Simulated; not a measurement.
# K4Ag2S8Nb2, r2SCAN: a self-consistent calculation at fixed positions

Program: an electronic-structure code (development build), plane waves with its own PAW datasets. The cell matches entry 4027809 of the Crystallography Open Database, at 0.992 times its volume per atom.

## Input

Lengths are in Å, energies in eV and positions fractional. Keys for the starting density, mixing and convergence are left out.

```yaml
crystal:
  lattice:
    - [0.0, 6.5831646, 11.29276285]
    - [2.94873512, 0.0, 11.29276285]
    - [2.94873512, 6.5831646, 0.0]
  atoms:
    - { symbol: K, position: [0.55557, 0.55557, 0.19443] }
    - { symbol: K, position: [0.19443, 0.19443, 0.55557] }
    - { symbol: K, position: [0.44443, 0.44443, 0.80557] }
    - { symbol: K, position: [0.80557, 0.80557, 0.44443] }
    - { symbol: Ag, position: [0.875, 0.875, 0.875] }
    - { symbol: Ag, position: [0.125, 0.125, 0.125] }
    - { symbol: S, position: [0.24972, 0.8835, 0.7933] }
    - { symbol: S, position: [0.8835, 0.24972, 0.57348] }
    - { symbol: S, position: [0.57348, 0.7933, 0.8835] }
    - { symbol: S, position: [0.7933, 0.57348, 0.24972] }
    - { symbol: S, position: [0.75028, 0.1165, 0.2067] }
    - { symbol: S, position: [0.1165, 0.75028, 0.42652] }
    - { symbol: S, position: [0.42652, 0.2067, 0.1165] }
    - { symbol: S, position: [0.2067, 0.42652, 0.75028] }
    - { symbol: Nb, position: [0.375, 0.375, 0.375] }
    - { symbol: Nb, position: [0.625, 0.625, 0.625] }
kpoints:
  mp_grid: { grid: [4, 4, 4], shift: [0.5, 0.0, 0.5] }
magnetization:
  spin_polarized: false
scf:
  occupations: { method: fermi_dirac }
  lower_state_search: "off"
hamiltonian:
  pseudopotentials: { kind: paw }
  xc: r2scan
basis:
  ecutwfc: 500
```

## Result

- Free energy: -37770.4602 eV per cell, -2360.6538 eV per atom (its zero depends on the PAW datasets)
- Energy extrapolated to zero smearing: -37770.4602 eV per cell
- Valence electrons: 148
- k-points at the start of the run: 15
- Spin: not polarised

Electrons near each atom are the smooth valence density's integral over a sphere (radii in Å: K 1.40, Ag 1.40, S 1.32, Nb 1.40). The spheres may overlap, only waves up to 11 Å⁻¹ are summed, and the values aren't ionic charges.

| Atom | Electrons |
|---|---|
| K 1 | 7.81 |
| K 2 | 7.81 |
| K 3 | 7.81 |
| K 4 | 7.81 |
| Ag 5 | 18.15 |
| Ag 6 | 18.15 |
| S 7 | 5.42 |
| S 8 | 5.42 |
| S 9 | 5.42 |
| S 10 | 5.42 |
| S 11 | 5.42 |
| S 12 | 5.42 |
| S 13 | 5.42 |
| S 14 | 5.42 |
| Nb 15 | 11.71 |
| Nb 16 | 11.71 |

Long-wave Fourier components of the smooth valence density, as its integral over the cell times exp(-iG·r), in electrons:

| h k l | d, Å | Re | Im |
|---|---|---|---|
| 0 1 -1 | 5.687 | 43.4 | 0.00 |
| 2 1 1 | 5.687 | -43.4 | 0.00 |
| 2 2 0 | 5.646 | -53.2 | 0.00 |
| 0 0 1 | 5.236 | 1.54 | 0.00 |
| 0 1 0 | 5.236 | 1.54 | 0.00 |
| 1 0 0 | 5.236 | 1.54 | 0.00 |
| 1 1 1 | 5.236 | -1.54 | 0.00 |
| 1 1 -1 | 4.378 | 12.2 | 0.00 |
| 1 2 0 | 4.378 | -12.2 | 0.00 |
| 2 1 0 | 4.378 | -12.2 | 0.00 |
| 2 2 1 | 4.378 | -12.2 | 0.00 |
| 1 0 2 | 3.479 | 2.65 | 0.00 |
| 1 -1 1 | 3.479 | -2.65 | 0.00 |
| 2 0 1 | 3.479 | 2.65 | 0.00 |

This state isn't known to be the ground state.
